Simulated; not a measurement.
# Tm4InGe4Ni2, a composed functional: a self-consistent calculation at fixed positions

Program: an electronic-structure code (development build), plane waves with its own PAW datasets. The cell matches entry 4332550 of the Crystallography Open Database, at 1.050 times its volume per atom.

## Input

Lengths are in Å, energies in eV and positions fractional. Keys for the starting density, mixing and convergence are left out.

```yaml
crystal:
  lattice:
    - [0.0, 4.242674, 0.0]
    - [7.750677, -2.121337, 0.0]
    - [2.243972, 0.0, -6.692941]
  atoms:
    - { symbol: Tm, position: [0.4094, 0.8188, 0.38885] }
    - { symbol: Tm, position: [0.5906, 0.1812, 0.61115] }
    - { symbol: Tm, position: [0.3447, 0.6894, 0.93666] }
    - { symbol: Tm, position: [0.6553, 0.3106, 0.06334] }
    - { symbol: In, position: [0.0, 0.0, 0.0] }
    - { symbol: Ge, position: [0.20088, 0.40176, 0.7371] }
    - { symbol: Ge, position: [0.79912, 0.59824, 0.2629] }
    - { symbol: Ge, position: [0.06519, 0.13038, 0.33771] }
    - { symbol: Ge, position: [0.93481, 0.86962, 0.66229] }
    - { symbol: Ni, position: [0.21809, 0.43618, 0.3616] }
    - { symbol: Ni, position: [0.78191, 0.56382, 0.6384] }
kpoints:
  mp_grid: { grid: [5, 3, 3], shift: [0.5, 0.0, 0.5] }
magnetization:
  spin_polarized: false
scf:
  occupations: { method: fermi_dirac }
  lower_state_search: standard
hamiltonian:
  pseudopotentials: { kind: paw }
  xc: { exchange: r2scan, correlation: pbe }
basis:
  ecutwfc: 500
```

## Result

- Free energy: -86197.2787 eV per cell, -7836.1162 eV per atom (its zero depends on the PAW datasets)
- Energy extrapolated to zero smearing: -86196.6545 eV per cell
- Valence electrons: 197
- k-points at the start of the run: 23
- Spin: not polarised

Electrons near each atom are the smooth valence density's integral over a sphere (radii in Å: Tm 1.40, In 1.40, Ge 1.40, Ni 1.38). The spheres may overlap, only waves up to 11 Å⁻¹ are summed, and the values aren't ionic charges.

| Atom | Electrons |
|---|---|
| Tm 1 | 20.86 |
| Tm 2 | 20.86 |
| Tm 3 | 20.85 |
| Tm 4 | 20.85 |
| In 5 | 11.43 |
| Ge 6 | 13.16 |
| Ge 7 | 13.16 |
| Ge 8 | 13.23 |
| Ge 9 | 13.23 |
| Ni 10 | 17.71 |
| Ni 11 | 17.71 |

Long-wave Fourier components of the smooth valence density, as its integral over the cell times exp(-iG·r), in electrons:

| h k l | d, Å | Re | Im |
|---|---|---|---|
| 0 1 0 | 7.349 | -21.3 | 0.00 |
| 0 0 1 | 6.693 | -19.4 | 0.00 |
| 0 1 1 | 5.985 | -5.52 | 0.00 |
| 0 1 -1 | 4.313 | -1.08 | 0.00 |
| 1 0 0 | 4.076 | -8.15 | 0.00 |
| 1 -1 0 | 4.076 | -8.15 | 0.00 |
| 0 2 1 | 3.765 | -6.21 | 0.00 |
| 0 2 0 | 3.674 | -12.8 | 0.00 |
| 1 0 1 | 3.626 | -11.4 | 0.00 |
| 1 -1 -1 | 3.626 | -11.4 | 0.00 |
| 0 1 2 | 3.493 | -12.9 | 0.00 |
| 1 0 -1 | 3.353 | 8.24 | 0.00 |
| 1 -1 1 | 3.353 | 8.24 | 0.00 |
| 0 0 2 | 3.346 | 2.81 | 0.00 |

This state isn't known to be the ground state.
